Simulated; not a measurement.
# PSm2, PBE: a self-consistent calculation at fixed positions

Program: an electronic-structure code (development build), plane waves with its own PAW datasets. The cell is a known structure type with other elements put in, then strained and with its atoms displaced. It was generated, and needn't be a real material.

## Input

Lengths are in Å, energies in eV and positions fractional. Keys for the starting density, mixing and convergence are left out.

```yaml
crystal:
  lattice:
    - [0.047819, 3.502912, 3.486006]
    - [3.495926, 0.05698, 3.476845]
    - [3.553884, 3.55171, -0.000978]
  atoms:
    - { symbol: P, position: [0.986336, 0.02568, 0.981705] }
    - { symbol: Sm, position: [0.232926, 0.237738, 0.273687], spin: 5.0 }
    - { symbol: Sm, position: [0.738885, 0.735678, 0.749284], spin: 5.0 }
kpoints:
  mp_grid: { grid: [5, 5, 5], shift: [0.5, 0.5, 0.0] }
magnetization:
  spin_polarized: true
scf:
  occupations: { method: fermi_dirac }
hamiltonian:
  pseudopotentials: { kind: paw }
  xc: pbe
basis:
  ecutwfc: 420
```

## Result

- Free energy: -17247.6329 eV per cell, -5749.2110 eV per atom (its zero depends on the PAW datasets)
- Energy extrapolated to zero smearing: -17247.4015 eV per cell
- Valence electrons: 37
- k-points at the start of the run: 63
- Spin: collinear
- Total spin moment of the cell: about 12.8 μB

Electrons near each atom are the smooth valence density's integral over a sphere (radii in Å: P 1.39, Sm 1.40). The spheres may overlap, only waves up to 11 Å⁻¹ are summed, and the values aren't ionic charges. The spin moments are the program's own, from other spheres that don't overlap.

| Atom | Electrons | Spin moment, μB |
|---|---|---|
| P 1 | 4.55 | -0.11 |
| Sm 2 | 13.83 | 5.80 |
| Sm 3 | 13.83 | 5.77 |

Long-wave Fourier components of the smooth valence density, as its integral over the cell times exp(-iG·r), in electrons:

| h k l | d, Å | Re | Im |
|---|---|---|---|
| 0 0 1 | 4.075 | 1.30 | 0.49 |
| 1 1 1 | 4.074 | 4.46 | 0.26 |
| 1 0 0 | 4.001 | 3.36 | 0.29 |
| 0 1 0 | 3.987 | 2.76 | -0.51 |
| 0 1 1 | 3.500 | -17.4 | -0.35 |
| 1 0 1 | 3.498 | -17.5 | 0.19 |
| 1 1 0 | 3.482 | -17.1 | -3.62 |
| 1 1 2 | 2.512 | 15.4 | 0.58 |
| 1 0 -1 | 2.472 | 15.0 | 2.23 |
| 2 1 1 | 2.471 | 15.0 | 2.79 |
| 1 2 1 | 2.465 | 14.9 | 2.44 |
| 0 1 -1 | 2.465 | 14.9 | 1.90 |
| 1 -1 0 | 2.437 | 14.9 | 0.32 |
| 0 1 2 | 2.128 | 2.22 | -0.09 |

This state isn't known to be the ground state. An open f shell has many self-consistent states, and a run often ends in a higher one.
